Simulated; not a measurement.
# Yb2Se2O2, revPBE: a self-consistent calculation at fixed positions

Program: an electronic-structure code (development build), plane waves with its own PAW datasets. The cell is a known structure type with other elements put in, then strained and with its atoms displaced. It was generated, and needn't be a real material.

## Input

Lengths are in Å, energies in eV and positions fractional. Keys for the starting density, mixing and convergence are left out.

```yaml
crystal:
  lattice:
    - [3.798364, -0.00103, 0.000515]
    - [-0.00103, 3.797185, 0.0003]
    - [0.000941, 0.000548, 6.935438]
  atoms:
    - { symbol: Yb, position: [0.248458, 0.248179, 0.16312] }
    - { symbol: Yb, position: [0.749326, 0.751807, 0.829764] }
    - { symbol: Se, position: [0.254773, 0.243544, 0.645119] }
    - { symbol: Se, position: [0.735824, 0.732016, 0.366335] }
    - { symbol: O, position: [0.751298, 0.254477, 0.002748] }
    - { symbol: O, position: [0.253578, 0.742631, 0.005905] }
kpoints:
  mp_grid: { grid: [5, 5, 3], shift: [0.0, 0.0, 0.0] }
magnetization:
  spin_polarized: false
scf:
  occupations: { method: cold, width: 0.2033 }
  lower_state_search: "off"
hamiltonian:
  pseudopotentials: { kind: paw }
  xc: revpbe
total_charge: 1
basis:
  ecutwfc: 420
```

## Result

- Free energy: -39709.4261 eV per cell, -6618.2377 eV per atom (its zero depends on the PAW datasets)
- Energy extrapolated to zero smearing: -39709.5491 eV per cell
- Valence electrons: 91
- k-points at the start of the run: 38
- Spin: not polarised

Electrons near each atom are the smooth valence density's integral over a sphere (radii in Å: Yb 1.40, Se 1.40, O 0.95). The spheres may overlap, only waves up to 11 Å⁻¹ are summed, and the values aren't ionic charges.

| Atom | Electrons |
|---|---|
| Yb 1 | 22.15 |
| Yb 2 | 22.08 |
| Se 3 | 14.69 |
| Se 4 | 14.66 |
| O 5 | 5.67 |
| O 6 | 5.67 |

Long-wave Fourier components of the smooth valence density, as its integral over the cell times exp(-iG·r), in electrons:

| h k l | d, Å | Re | Im |
|---|---|---|---|
| 0 0 1 | 6.935 | 14.6 | 0.86 |
| 1 0 0 | 3.798 | -1.44 | -0.03 |
| 0 1 0 | 3.797 | -0.85 | -0.06 |
| 0 0 2 | 3.468 | -12.1 | -1.04 |
| 1 0 1 | 3.332 | -11.6 | -0.99 |
| 1 0 -1 | 3.331 | 13.3 | -1.57 |
| 0 1 1 | 3.331 | -11.9 | 0.09 |
| 0 1 -1 | 3.330 | 12.7 | -2.63 |
| 1 -1 0 | 2.686 | 42.0 | -0.53 |
| 1 1 0 | 2.685 | -41.9 | -2.37 |
| 1 0 2 | 2.561 | -44.5 | -0.51 |
| 0 1 2 | 2.561 | -44.7 | -1.23 |
| 1 0 -2 | 2.561 | 44.7 | 1.00 |
| 0 1 -2 | 2.560 | 43.8 | 1.69 |

This state isn't known to be the ground state.
